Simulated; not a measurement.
# Pt5La, PBE0: a self-consistent calculation at fixed positions

Program: an electronic-structure code (development build), plane waves with its own PAW datasets. The cell is strained, with displaced atoms. It was generated, and needn't be a real material.

## Input

Lengths are in Å, energies in eV and positions fractional. Keys for the starting density, mixing and convergence are left out.

```yaml
crystal:
  lattice:
    - [5.499959, -0.08662, -0.106741]
    - [-2.824995, 4.828555, 0.066302]
    - [-0.08685, 0.012149, 4.435275]
  atoms:
    - { symbol: Pt, position: [0.396179, 0.731491, 0.044512] }
    - { symbol: Pt, position: [0.732769, 0.360168, 0.91216] }
    - { symbol: Pt, position: [0.485224, 0.08364, 0.422099] }
    - { symbol: Pt, position: [0.53517, 0.520686, 0.506145] }
    - { symbol: Pt, position: [0.059832, 0.543096, 0.550683] }
    - { symbol: La, position: [0.008825, 0.966296, 0.977437] }
kpoints:
  mp_grid: { grid: [2, 2, 3], shift: [0, 0, 0] }
magnetization:
  spin_polarized: false
scf:
  occupations: { method: fermi_dirac }
hamiltonian:
  pseudopotentials: { kind: paw }
  xc: pbe0
basis:
  ecutwfc: 420
```

## Result

The hybrid ran on the mesh above. Its free energy and density were then corrected to a 4×4×4 mesh, by adding the change that a PBE run showed between the two meshes.

- Free energy: -68866.6988 eV per cell, -11477.7831 eV per atom (its zero depends on the PAW datasets)
- Valence electrons: 101
- k-points at the start of the run: 8
- Spin: not polarised

Electrons near each atom are the smooth valence density's integral over a sphere (radii in Å: Pt 1.40, La 1.40). The spheres may overlap, only waves up to 11 Å⁻¹ are summed, and the values aren't ionic charges.

| Atom | Electrons |
|---|---|
| Pt 1 | 17.17 |
| Pt 2 | 17.44 |
| Pt 3 | 17.35 |
| Pt 4 | 17.28 |
| Pt 5 | 17.29 |
| La 6 | 8.14 |

Long-wave Fourier components of the smooth valence density, as its integral over the cell times exp(-iG·r), in electrons:

| h k l | d, Å | Re | Im |
|---|---|---|---|
| 1 -1 0 | 4.830 | -22.9 | -8.12 |
| 0 1 0 | 4.783 | -20.1 | 3.30 |
| 1 0 0 | 4.702 | -21.4 | 1.74 |
| 0 0 1 | 4.433 | -7.85 | 2.74 |
| 1 -1 -1 | 3.327 | -4.37 | 8.04 |
| 1 0 -1 | 3.276 | 13.2 | -5.71 |
| 0 1 1 | 3.259 | 14.0 | -6.49 |
| 0 1 -1 | 3.244 | 6.02 | 16.8 |
| 1 -1 1 | 3.208 | 3.16 | 6.41 |
| 1 0 1 | 3.176 | -1.62 | 16.0 |
| 1 -2 0 | 2.796 | 17.9 | -6.23 |
| 2 -1 0 | 2.747 | 9.26 | 3.26 |
| 1 1 0 | 2.721 | 10.5 | -5.30 |
| 2 -2 0 | 2.415 | 17.2 | 4.44 |

This state isn't known to be the ground state.
